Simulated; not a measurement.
# HgFe2I4, PBE with spin-orbit coupling: a self-consistent calculation at fixed positions

Program: an electronic-structure code (development build), plane waves with its own PAW datasets. The cell is a known structure type with other elements put in, at an estimated volume. It was generated, and needn't be a real material.

## Input

Lengths are in Å, energies in eV and positions fractional. Keys for the starting density, mixing and convergence are left out.

```yaml
crystal:
  lattice:
    - [6.01000968, 0.0, 0.0]
    - [0.0, 6.01000968, 0.0]
    - [0.0, 0.0, 6.06437652]
  atoms:
    - { symbol: Hg, position: [0.0, 0.0, 0.0] }
    - { symbol: Fe, position: [0.0, 0.5, 0.5], spin: 4, spin_axis: [0.0, 0.0, 1.0] }
    - { symbol: Fe, position: [0.5, 0.0, 0.5], spin: -4, spin_axis: [0.0, 0.0, 1.0] }
    - { symbol: I, position: [0.255, 0.255, 0.275] }
    - { symbol: I, position: [0.255, 0.745, 0.725] }
    - { symbol: I, position: [0.745, 0.745, 0.275] }
    - { symbol: I, position: [0.745, 0.255, 0.725] }
kpoints:
  mp_grid: { grid: [3, 3, 3], shift: [0.0, 0.0, 0.0] }
magnetization:
  noncollinear: true
  spin_orbit: true
scf:
  occupations: { method: fermi_dirac }
hamiltonian:
  pseudopotentials: { kind: paw_fr }
  xc: pbe
basis:
  ecutwfc: 420
```

## Result

- Free energy: -52877.9394 eV per cell, -7553.9913 eV per atom (its zero depends on the PAW datasets)
- Energy extrapolated to zero smearing: -52877.8844 eV per cell
- Valence electrons: 120
- k-points at the start of the run: 9
- Spin: spinor wavefunctions
- Total spin moment of the cell: about (0.0, 0.0, 0.0) μB

Electrons near each atom are the smooth valence density's integral over a sphere (radii in Å: Hg 1.40, Fe 1.40, I 1.40). The spheres may overlap, only waves up to 11 Å⁻¹ are summed, and the values aren't ionic charges. The spin moments are the program's own, under a smooth weight round each atom that overlaps its neighbours', so an atom can show some of a neighbour's spin and they needn't add up to the total.

| Atom | Electrons | Spin moment (x, y, z), μB |
|---|---|---|
| Hg 1 | 18.72 | 0.00, 0.00, 0.00 |
| Fe 2 | 15.61 | 0.00, 0.00, 2.43 |
| Fe 3 | 15.61 | 0.00, 0.00, -2.43 |
| I 4 | 15.22 | 0.00, 0.00, 0.00 |
| I 5 | 15.22 | 0.00, 0.00, 0.00 |
| I 6 | 15.22 | 0.00, 0.00, 0.00 |
| I 7 | 15.22 | 0.00, 0.00, 0.00 |

Long-wave Fourier components of the smooth valence density, as its integral over the cell times exp(-iG·r), in electrons:

| h k l | d, Å | Re | Im |
|---|---|---|---|
| 0 0 1 | 6.064 | -20.7 | 0.00 |
| 0 1 0 | 6.010 | 15.7 | 0.00 |
| 1 0 0 | 6.010 | 15.7 | 0.00 |
| 0 1 1 | 4.269 | 15.7 | 0.00 |
| 0 1 -1 | 4.269 | 15.7 | 0.00 |
| 1 0 1 | 4.269 | 15.7 | 0.00 |
| 1 0 -1 | 4.269 | 15.7 | 0.00 |
| 1 1 0 | 4.250 | -11.0 | 0.00 |
| 1 -1 0 | 4.250 | -11.0 | 0.00 |
| 1 1 1 | 3.480 | 38.6 | 44.8 |
| 1 1 -1 | 3.480 | 38.6 | -44.8 |
| 1 -1 1 | 3.480 | 38.6 | -44.8 |
| 1 -1 -1 | 3.480 | 38.6 | 44.8 |
| 0 0 2 | 3.032 | -3.10 | 0.00 |

This state isn't known to be the ground state.
